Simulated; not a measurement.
# Lu3Al3Sb2, a composed functional: a self-consistent calculation at fixed positions

Program: an electronic-structure code (development build), plane waves with its own PAW datasets. The cell is a known structure type with other elements put in, then strained and with its atoms displaced. It was generated, and needn't be a real material.

## Input

Lengths are in Å, energies in eV and positions fractional. Keys for the starting density, mixing and convergence are left out.

```yaml
crystal:
  lattice:
    - [5.839819, -0.031768, 0.176499]
    - [-2.947421, 5.127476, -0.047597]
    - [-2.724807, 1.774076, 6.344934]
  atoms:
    - { symbol: Lu, position: [0.537966, 0.513034, 0.494681] }
    - { symbol: Al, position: [0.436183, 0.959399, 0.979377] }
    - { symbol: Al, position: [0.025226, 0.490122, 0.978527] }
    - { symbol: Al, position: [0.513803, 0.467146, 0.042674] }
    - { symbol: Sb, position: [0.199045, 0.797227, 0.689243] }
    - { symbol: Sb, position: [0.76382, 0.235711, 0.285158] }
    - { symbol: Lu, position: [0.076576, 0.925384, 0.248058] }
    - { symbol: Lu, position: [0.921081, 0.069466, 0.75314] }
kpoints:
  mp_grid: { grid: [4, 4, 3], shift: [0.0, 0.5, 0.0] }
magnetization:
  spin_polarized: false
scf:
  occupations: { method: fermi_dirac }
  lower_state_search: "off"
hamiltonian:
  pseudopotentials: { kind: paw }
  xc: { exchange: pbe, correlation: none }
basis:
  ecutwfc: 420
```

## Result

- Free energy: -58238.2654 eV per cell, -7279.7832 eV per atom (its zero depends on the PAW datasets)
- Energy extrapolated to zero smearing: -58238.1808 eV per cell
- Valence electrons: 114
- k-points at the start of the run: 24
- Spin: not polarised

Electrons near each atom are the smooth valence density's integral over a sphere (radii in Å: Lu 1.40, Al 1.40, Sb 1.40). The spheres may overlap, only waves up to 11 Å⁻¹ are summed, and the values aren't ionic charges.

| Atom | Electrons |
|---|---|
| Lu 1 | 22.72 |
| Al 2 | 2.34 |
| Al 3 | 2.41 |
| Al 4 | 2.26 |
| Sb 5 | 13.59 |
| Sb 6 | 13.44 |
| Lu 7 | 22.89 |
| Lu 8 | 22.86 |

Long-wave Fourier components of the smooth valence density, as its integral over the cell times exp(-iG·r), in electrons:

| h k l | d, Å | Re | Im |
|---|---|---|---|
| 0 0 1 | 6.410 | -23.2 | -1.38 |
| 1 0 0 | 4.951 | 20.2 | 5.05 |
| 0 1 0 | 4.919 | 20.0 | 1.87 |
| 1 -1 -1 | 4.866 | 10.1 | 4.05 |
| 1 -1 0 | 4.586 | 22.4 | -8.53 |
| 0 1 1 | 4.545 | 14.6 | 0.13 |
| 1 0 -1 | 4.354 | 15.2 | -7.18 |
| 1 0 1 | 3.592 | 17.9 | -0.64 |
| 0 1 -1 | 3.473 | 19.1 | -5.90 |
| 1 -1 -2 | 3.418 | 15.6 | -2.18 |
| 0 0 2 | 3.205 | -31.1 | -0.98 |
| 1 -1 1 | 3.139 | -34.7 | 5.57 |
| 0 1 2 | 3.098 | -41.4 | 0.74 |
| 1 0 -2 | 2.970 | -39.1 | 3.80 |

This state isn't known to be the ground state.
